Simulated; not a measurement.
# Ni2Cl4, PBE0: a self-consistent calculation at fixed positions

Program: an electronic-structure code (development build), plane waves with its own PAW datasets. The cell is a known structure type with other elements put in, then strained and with its atoms displaced. It was generated, and needn't be a real material.

## Input

Lengths are in Å, energies in eV and positions fractional. Keys for the starting density, mixing and convergence are left out.

```yaml
crystal:
  lattice:
    - [5.938866, -0.131283, -0.016889]
    - [-0.131283, 5.877597, 0.028703]
    - [-0.011199, 0.019032, 3.908287]
  atoms:
    - { symbol: Ni, position: [0.022063, 0.948112, 0.017471], spin: 2.0 }
    - { symbol: Ni, position: [0.44942, 0.504806, 0.485299], spin: -2.0 }
    - { symbol: Cl, position: [0.279363, 0.288802, 0.038494], spin: 0.0 }
    - { symbol: Cl, position: [0.218477, 0.816531, 0.503825], spin: 0.0 }
    - { symbol: Cl, position: [0.65139, 0.736572, 0.933102], spin: 0.0 }
    - { symbol: Cl, position: [0.788128, 0.128467, 0.587803], spin: 0.0 }
kpoints:
  mp_grid: { grid: [3, 3, 5], shift: [0, 0, 0] }
magnetization:
  spin_polarized: true
scf:
  occupations: { method: fermi_dirac }
hamiltonian:
  pseudopotentials: { kind: paw }
  xc: pbe0
basis:
  ecutwfc: 420
```

## Result

- Free energy: -16002.1738 eV per cell, -2667.0290 eV per atom (its zero depends on the PAW datasets)
- Energy extrapolated to zero smearing: -16002.1738 eV per cell
- Valence electrons: 64
- k-points at the start of the run: 23
- Spin: collinear
- Total spin moment of the cell: about 0.0 μB

Electrons near each atom are the smooth valence density's integral over a sphere (radii in Å: Ni 1.38, Cl 1.28). The spheres may overlap, only waves up to 11 Å⁻¹ are summed, and the values aren't ionic charges. The spin moments are the program's own, from other spheres that don't overlap.

| Atom | Electrons | Spin moment, μB |
|---|---|---|
| Ni 1 | 16.94 | 1.70 |
| Ni 2 | 16.84 | -1.71 |
| Cl 3 | 6.24 | -0.03 |
| Cl 4 | 6.29 | 0.01 |
| Cl 5 | 6.22 | -0.04 |
| Cl 6 | 6.21 | 0.06 |

Long-wave Fourier components of the smooth valence density, as its integral over the cell times exp(-iG·r), in electrons:

| h k l | d, Å | Re | Im |
|---|---|---|---|
| 1 0 0 | 5.934 | -1.24 | -8.27 |
| 0 1 0 | 5.873 | 3.71 | 6.92 |
| 1 -1 0 | 4.270 | 30.2 | 2.65 |
| 1 1 0 | 4.085 | 29.8 | 7.24 |
| 0 0 1 | 3.908 | 0.15 | 0.39 |
| 1 0 -1 | 3.272 | 27.2 | 2.70 |
| 0 1 1 | 3.268 | 21.1 | 4.07 |
| 1 0 1 | 3.256 | 17.6 | 1.68 |
| 0 1 -1 | 3.239 | 22.2 | 1.29 |
| 2 0 0 | 2.967 | 13.0 | 2.58 |
| 0 2 0 | 2.937 | 15.1 | 7.32 |
| 1 -1 -1 | 2.899 | 11.8 | -6.11 |
| 1 -1 1 | 2.868 | 7.07 | -12.2 |
| 1 1 1 | 2.828 | -9.27 | -3.85 |

This state isn't known to be the ground state.
